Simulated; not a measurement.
# Ag8S4, a composed functional: a self-consistent calculation at fixed positions

Program: an electronic-structure code (development build), plane waves with its own PAW datasets. The cell matches entry 9000253 of the Crystallography Open Database, at 1.004 times its volume per atom.

## Input

Lengths are in Å, energies in eV and positions fractional. Keys for the starting density, mixing and convergence are left out.

```yaml
crystal:
  lattice:
    - [4.23418405, 0.0, 0.0]
    - [0.0, 6.93949625, 0.0]
    - [-1.31409889, 0.0, 7.76117226]
  atoms:
    - { symbol: Ag, position: [0.285, 0.32, 0.435] }
    - { symbol: Ag, position: [0.215, 0.82, 0.065] }
    - { symbol: Ag, position: [0.715, 0.68, 0.565] }
    - { symbol: Ag, position: [0.785, 0.18, 0.935] }
    - { symbol: Ag, position: [0.758, 0.015, 0.305] }
    - { symbol: Ag, position: [0.742, 0.515, 0.195] }
    - { symbol: Ag, position: [0.242, 0.985, 0.695] }
    - { symbol: Ag, position: [0.258, 0.485, 0.805] }
    - { symbol: S, position: [0.359, 0.239, 0.134] }
    - { symbol: S, position: [0.141, 0.739, 0.366] }
    - { symbol: S, position: [0.641, 0.761, 0.866] }
    - { symbol: S, position: [0.859, 0.261, 0.634] }
kpoints:
  mp_grid: { grid: [4, 3, 3], shift: [0.0, 0.0, 0.5] }
magnetization:
  spin_polarized: false
scf:
  occupations: { method: fermi_dirac, width: 0.0138 }
  lower_state_search: "off"
hamiltonian:
  pseudopotentials: { kind: paw }
  xc: { exchange: { rpbe: 0.32, rpw86: 0.68 }, correlation: pbe }
basis:
  ecutwfc: 420
```

## Result

- Free energy: -64646.8760 eV per cell, -5387.2397 eV per atom (its zero depends on the PAW datasets)
- Energy extrapolated to zero smearing: -64646.8760 eV per cell
- Valence electrons: 176
- k-points at the start of the run: 14
- Spin: not polarised

Electrons near each atom are the smooth valence density's integral over a sphere (radii in Å: Ag 1.40, S 1.32). The spheres may overlap, only waves up to 11 Å⁻¹ are summed, and the values aren't ionic charges.

| Atom | Electrons |
|---|---|
| Ag 1 | 18.02 |
| Ag 2 | 18.02 |
| Ag 3 | 18.02 |
| Ag 4 | 18.02 |
| Ag 5 | 18.01 |
| Ag 6 | 18.01 |
| Ag 7 | 18.01 |
| Ag 8 | 18.01 |
| S 9 | 5.36 |
| S 10 | 5.36 |
| S 11 | 5.36 |
| S 12 | 5.36 |

Long-wave Fourier components of the smooth valence density, as its integral over the cell times exp(-iG·r), in electrons:

| h k l | d, Å | Re | Im |
|---|---|---|---|
| 0 1 1 | 5.173 | 4.34 | 0.00 |
| 0 1 -1 | 5.173 | 4.34 | 0.00 |
| 1 0 -1 | 3.963 | -19.5 | 0.00 |
| 0 0 2 | 3.881 | -6.77 | 0.00 |
| 1 1 0 | 3.577 | 7.43 | 0.00 |
| 1 -1 0 | 3.577 | 7.43 | 0.00 |
| 0 2 0 | 3.470 | 6.25 | 0.00 |
| 1 0 1 | 3.445 | 27.7 | 0.00 |
| 1 1 -1 | 3.441 | 26.2 | 0.00 |
| 1 -1 -1 | 3.441 | -26.2 | 0.00 |
| 0 1 2 | 3.387 | 26.9 | 0.00 |
| 0 1 -2 | 3.387 | -26.9 | 0.00 |
| 0 2 1 | 3.168 | 5.65 | 0.00 |
| 0 2 -1 | 3.168 | -5.65 | 0.00 |

This state isn't known to be the ground state.
